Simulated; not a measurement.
# Sb, r2SCAN: a self-consistent calculation at fixed positions

Program: an electronic-structure code (development build), plane waves with its own PAW datasets. The cell is a known structure type with other elements put in, at an estimated volume. It was generated, and needn't be a real material.

## Input

Lengths are in Å, energies in eV and positions fractional. Keys for the starting density, mixing and convergence are left out.

```yaml
crystal:
  lattice:
    - [0.0, 2.396059, 2.396059]
    - [2.396059, 0.0, 2.396059]
    - [2.396059, 2.396059, 0.0]
  atoms:
    - { symbol: Sb, position: [0.0, 0.0, 0.0] }
kpoints:
  mp_grid: { grid: [6, 6, 6], shift: [0.0, 0.0, 0.0] }
magnetization:
  spin_polarized: false
scf:
  occupations: { method: tetrahedron }
  lower_state_search: "off"
hamiltonian:
  pseudopotentials: { kind: paw }
  xc: r2scan
basis:
  ecutwfc: 500
```

## Result

- Free energy: -6498.6920 eV per cell, -6498.6920 eV per atom (its zero depends on the PAW datasets)
- Valence electrons: 15
- k-points at the start of the run: 16
- Spin: not polarised

Electrons near each atom are the smooth valence density's integral over a sphere (radii in Å: Sb 1.40). The spheres may overlap, only waves up to 11 Å⁻¹ are summed, and the values aren't ionic charges.

| Atom | Electrons |
|---|---|
| Sb 1 | 12.92 |

Long-wave Fourier components of the smooth valence density, as its integral over the cell times exp(-iG·r), in electrons:

| h k l | d, Å | Re | Im |
|---|---|---|---|
| 0 1 0 | 2.767 | 8.22 | 0.00 |
| 1 0 0 | 2.767 | 8.22 | 0.00 |
| 1 1 1 | 2.767 | 8.22 | 0.00 |
| 0 0 1 | 2.767 | 8.22 | 0.00 |
| 0 1 1 | 2.396 | 7.14 | 0.00 |
| 1 0 1 | 2.396 | 7.14 | 0.00 |
| 1 1 0 | 2.396 | 7.14 | 0.00 |
| 1 1 2 | 1.694 | 4.74 | 0.00 |
| 1 2 1 | 1.694 | 4.74 | 0.00 |
| 1 -1 0 | 1.694 | 4.74 | 0.00 |
| 2 1 1 | 1.694 | 4.74 | 0.00 |
| 0 1 -1 | 1.694 | 4.74 | 0.00 |
| 1 0 -1 | 1.694 | 4.74 | 0.00 |
| 1 2 0 | 1.445 | 3.70 | 0.00 |

This state isn't known to be the ground state.
